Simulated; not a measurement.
# Pd7Ge4, PBE: a self-consistent calculation at fixed positions

Program: an electronic-structure code (development build), plane waves with its own PAW datasets. The system is an isolated atom, molecule or cluster in a periodic box.

## Input

Lengths are in Å, energies in eV and positions fractional. Keys for the starting density, mixing and convergence are left out.

```yaml
crystal:
  lattice:
    - [11.602989, 0.0, 0.0]
    - [0.0, 14.096863, 0.0]
    - [0.0, 0.0, 14.432404]
  atoms:
    - { symbol: Pd, position: [0.489397475, 0.513447542, 0.50765305] }
    - { symbol: Ge, position: [0.541673696, 0.371468509, 0.411163351] }
    - { symbol: Ge, position: [0.356380282, 0.439519219, 0.634072053] }
    - { symbol: Ge, position: [0.40390262, 0.629810084, 0.407415735] }
    - { symbol: Ge, position: [0.643619718, 0.586609071, 0.599418123] }
    - { symbol: Pd, position: [0.521441097, 0.527641916, 0.713486639] }
    - { symbol: Pd, position: [0.415833546, 0.308900778, 0.530034106] }
    - { symbol: Pd, position: [0.563928379, 0.706666896, 0.490430635] }
    - { symbol: Pd, position: [0.45513714, 0.493112208, 0.310905326] }
    - { symbol: Pd, position: [0.529214687, 0.686017624, 0.286513361] }
    - { symbol: Pd, position: [0.383495855, 0.293333104, 0.330431398] }
kpoints:
  mp_grid: { grid: [1, 1, 1], shift: [0.0, 0.0, 0.0] }
magnetization:
  spin_polarized: false
scf:
  occupations: { method: fermi_dirac }
  lower_state_search: "off"
hamiltonian:
  pseudopotentials: { kind: paw }
  xc: pbe
basis:
  ecutwfc: 420
```

## Result

- Free energy: -65980.1022 eV per cell, -5998.1911 eV per atom (its zero depends on the PAW datasets)
- Energy extrapolated to zero smearing: -65979.9166 eV per cell
- Valence electrons: 182
- k-points at the start of the run: 1
- Spin: not polarised

Electrons near each atom are the smooth valence density's integral over a sphere (radii in Å: Pd 1.40, Ge 1.40). The spheres may overlap, only waves up to 11 Å⁻¹ are summed, and the values aren't ionic charges.

| Atom | Electrons |
|---|---|
| Pd 1 | 17.39 |
| Ge 2 | 12.97 |
| Ge 3 | 12.67 |
| Ge 4 | 13.03 |
| Ge 5 | 12.89 |
| Pd 6 | 17.19 |
| Pd 7 | 17.16 |
| Pd 8 | 17.16 |
| Pd 9 | 17.17 |
| Pd 10 | 17.08 |
| Pd 11 | 17.07 |

Long-wave Fourier components of the smooth valence density, as its integral over the cell times exp(-iG·r), in electrons:

| h k l | d, Å | Re | Im |
|---|---|---|---|
| 0 0 1 | 14.432 | -119 | -25.2 |
| 0 1 0 | 14.097 | -119 | 5.63 |
| 1 0 0 | 11.603 | -154 | -18.3 |
| 0 1 1 | 10.085 | 76.4 | 1.92 |
| 0 1 -1 | 10.085 | 74.1 | -2.88 |
| 1 0 1 | 9.043 | 87.2 | 36.3 |
| 1 0 -1 | 9.043 | 111 | -14.5 |
| 1 1 0 | 8.959 | 70.6 | 2.22 |
| 1 -1 0 | 8.959 | 130 | 18.5 |
| 1 1 1 | 7.612 | -39.3 | -10.0 |
| 1 1 -1 | 7.612 | -46.1 | 0.02 |
| 1 -1 1 | 7.612 | -72.8 | -13.9 |
| 1 -1 -1 | 7.612 | -93.2 | -1.10 |
| 0 0 2 | 7.216 | 11.3 | 18.3 |

This state isn't known to be the ground state.
